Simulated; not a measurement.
# Sc4, PBE: a self-consistent calculation at fixed positions

Program: an electronic-structure code (development build), plane waves with its own PAW datasets. The cell is strained, with displaced atoms. It was generated, and needn't be a real material.

## Input

Lengths are in Å, energies in eV and positions fractional. Keys for the starting density, mixing and convergence are left out.

```yaml
crystal:
  lattice:
    - [-2.430799, 0.04753, 2.34216]
    - [2.230364, -4.421935, 2.046665]
    - [2.34041, 4.627042, 2.346832]
  atoms:
    - { symbol: Sc, position: [0.026416, 0.005995, 0.034394] }
    - { symbol: Sc, position: [0.011085, 0.496498, 0.493095] }
    - { symbol: Sc, position: [0.553565, 0.956181, 0.525933] }
    - { symbol: Sc, position: [0.470888, 0.515473, 0.97346] }
kpoints:
  mp_grid: { grid: [5, 4, 4], shift: [0.5, 0.5, 0.5] }
magnetization:
  spin_polarized: false
scf:
  occupations: { method: gaussian, width: 0.016 }
  lower_state_search: "off"
hamiltonian:
  pseudopotentials: { kind: paw }
  xc: pbe
basis:
  ecutwfc: 420
```

## Result

- Free energy: -8542.6783 eV per cell, -2135.6696 eV per atom (its zero depends on the PAW datasets)
- Energy extrapolated to zero smearing: -8542.6773 eV per cell
- Valence electrons: 44
- k-points at the start of the run: 40
- Spin: not polarised

Electrons near each atom are the smooth valence density's integral over a sphere (radii in Å: Sc 1.40). The spheres may overlap, only waves up to 11 Å⁻¹ are summed, and the values aren't ionic charges.

| Atom | Electrons |
|---|---|
| Sc 1 | 9.52 |
| Sc 2 | 9.55 |
| Sc 3 | 9.53 |
| Sc 4 | 9.51 |

Long-wave Fourier components of the smooth valence density, as its integral over the cell times exp(-iG·r), in electrons:

| h k l | d, Å | Re | Im |
|---|---|---|---|
| 0 0 1 | 5.347 | -0.21 | 0.65 |
| 0 1 0 | 5.029 | -0.30 | 2.76 |
| 0 1 -1 | 4.516 | 0.95 | -0.06 |
| 1 0 0 | 3.372 | 0.37 | -0.59 |
| 0 1 1 | 3.163 | -0.16 | -2.39 |
| 1 0 -1 | 2.872 | -0.06 | -0.20 |
| 1 -1 0 | 2.866 | 0.83 | 4.84 |
| 1 0 1 | 2.833 | -0.78 | -6.87 |
| 0 1 -2 | 2.790 | -0.93 | 8.39 |
| 1 -1 1 | 2.743 | 20.5 | -3.76 |
| 1 1 0 | 2.740 | -0.11 | -0.04 |
| 0 0 2 | 2.674 | 21.5 | -1.84 |
| 1 1 -1 | 2.663 | 22.4 | -0.33 |
| 0 2 -1 | 2.652 | 0.94 | -4.81 |

This state isn't known to be the ground state.
